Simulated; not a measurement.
# SrGe2Cd2, a composed functional: a self-consistent calculation at fixed positions

Program: an electronic-structure code (development build), plane waves with its own PAW datasets. The cell is strained, with displaced atoms. It was generated, and needn't be a real material.

## Input

Lengths are in Å, energies in eV and positions fractional. Keys for the starting density, mixing and convergence are left out.

```yaml
crystal:
  lattice:
    - [-0.063714, 4.60317, -0.039578]
    - [4.666906, -0.063714, 0.083761]
    - [2.194782, 2.3202, -5.90487]
  atoms:
    - { symbol: Sr, position: [0.966892, 0.002397, 0.012586] }
    - { symbol: Ge, position: [0.372407, 0.379433, 0.216676] }
    - { symbol: Ge, position: [0.609577, 0.610582, 0.78301] }
    - { symbol: Cd, position: [0.755131, 0.231617, 0.505318] }
    - { symbol: Cd, position: [0.250328, 0.736235, 0.502903] }
kpoints:
  mp_grid: { grid: [3, 3, 2], shift: [0, 0, 0] }
magnetization:
  spin_polarized: false
scf:
  occupations: { method: gaussian, width: 0.0477 }
hamiltonian:
  pseudopotentials: { kind: paw }
  xc: { preset: r2scan0, exx: 0.258 }
basis:
  ecutwfc: 500
```

## Result

The hybrid ran on the mesh above. Its free energy and density were then corrected to a 4×4×3 mesh, by adding the change that an r2SCAN run showed between the two meshes.

- Free energy: -28696.1115 eV per cell, -5739.2223 eV per atom (its zero depends on the PAW datasets)
- Valence electrons: 78
- k-points at the start of the run: 10
- Spin: not polarised

Electrons near each atom are the smooth valence density's integral over a sphere (radii in Å: Sr 1.40, Ge 1.40, Cd 1.40). The spheres may overlap, only waves up to 11 Å⁻¹ are summed, and the values aren't ionic charges.

| Atom | Electrons |
|---|---|
| Sr 1 | 7.93 |
| Ge 2 | 12.88 |
| Ge 3 | 12.88 |
| Cd 4 | 18.72 |
| Cd 5 | 18.70 |

Long-wave Fourier components of the smooth valence density, as its integral over the cell times exp(-iG·r), in electrons:

| h k l | d, Å | Re | Im |
|---|---|---|---|
| 0 0 1 | 5.923 | -22.7 | 0.30 |
| 0 1 0 | 4.393 | -10.3 | -0.60 |
| 1 0 1 | 4.313 | -13.1 | -0.21 |
| 0 1 1 | 4.288 | -12.3 | -1.23 |
| 1 0 0 | 4.266 | -10.1 | 0.37 |
| 1 -1 0 | 3.321 | -3.13 | 5.04 |
| 1 1 1 | 3.232 | -3.46 | 0.69 |
| 0 1 -1 | 3.068 | 13.9 | 0.52 |
| 1 0 2 | 3.021 | 13.2 | 0.63 |
| 1 0 -1 | 2.973 | 14.1 | 1.83 |
| 0 1 2 | 2.962 | 12.5 | -0.51 |
| 0 0 2 | 2.962 | 13.3 | -2.13 |
| 1 -1 1 | 2.943 | 35.1 | -3.07 |
| 1 1 0 | 2.853 | 32.0 | 3.17 |

This state isn't known to be the ground state.
